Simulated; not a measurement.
# Sc2Te2Ge2, r2SCAN: a self-consistent calculation at fixed positions

Program: an electronic-structure code (development build), plane waves with its own PAW datasets. The cell is a known structure type with other elements put in, then strained and with its atoms displaced. It was generated, and needn't be a real material.

## Input

Lengths are in Å, energies in eV and positions fractional. Keys for the starting density, mixing and convergence are left out.

```yaml
crystal:
  lattice:
    - [3.999415, -0.021351, 0.017044]
    - [-0.021351, 3.978816, -0.024395]
    - [0.037435, -0.053581, 8.692187]
  atoms:
    - { symbol: Sc, position: [0.908848, 0.520099, 0.231273] }
    - { symbol: Sc, position: [0.45121, 0.017263, 0.728192] }
    - { symbol: Te, position: [0.94577, 0.52472, 0.622899] }
    - { symbol: Te, position: [0.438176, 0.939492, 0.374555] }
    - { symbol: Ge, position: [0.951473, 0.097127, 0.946463] }
    - { symbol: Ge, position: [0.529516, 0.481972, 0.014566] }
kpoints:
  mp_grid: { grid: [5, 5, 2], shift: [0.0, 0.0, 0.5] }
magnetization:
  spin_polarized: false
scf:
  occupations: { method: methfessel_paxton, width: 0.2954 }
  lower_state_search: "off"
hamiltonian:
  pseudopotentials: { kind: paw }
  xc: r2scan
basis:
  ecutwfc: 500
```

## Result

- Free energy: -26880.5928 eV per cell, -4480.0988 eV per atom (its zero depends on the PAW datasets)
- Energy extrapolated to zero smearing: -26880.5977 eV per cell
- Valence electrons: 82
- k-points at the start of the run: 25
- Spin: not polarised

Electrons near each atom are the smooth valence density's integral over a sphere (radii in Å: Sc 1.40, Te 1.40, Ge 1.40). The spheres may overlap, only waves up to 11 Å⁻¹ are summed, and the values aren't ionic charges.

| Atom | Electrons |
|---|---|
| Sc 1 | 9.53 |
| Sc 2 | 9.50 |
| Te 3 | 14.22 |
| Te 4 | 14.21 |
| Ge 5 | 12.95 |
| Ge 6 | 13.01 |

Long-wave Fourier components of the smooth valence density, as its integral over the cell times exp(-iG·r), in electrons:

| h k l | d, Å | Re | Im |
|---|---|---|---|
| 0 0 1 | 8.691 | 4.42 | 2.96 |
| 0 0 2 | 4.346 | 4.85 | 0.99 |
| 1 0 0 | 3.999 | -1.07 | 6.76 |
| 0 1 0 | 3.978 | -2.59 | -1.40 |
| 1 0 1 | 3.645 | 0.29 | 12.0 |
| 0 1 -1 | 3.634 | -8.91 | -14.3 |
| 1 0 -1 | 3.621 | 0.81 | 0.20 |
| 0 1 1 | 3.601 | 1.73 | -7.35 |
| 1 0 2 | 2.955 | 4.31 | -6.85 |
| 0 1 -2 | 2.953 | -4.66 | -29.8 |
| 1 0 -2 | 2.930 | -6.65 | 12.0 |
| 0 1 2 | 2.917 | -2.27 | 18.6 |
| 0 0 3 | 2.897 | 27.1 | 5.83 |
| 1 -1 0 | 2.836 | -12.1 | -5.97 |

This state isn't known to be the ground state.
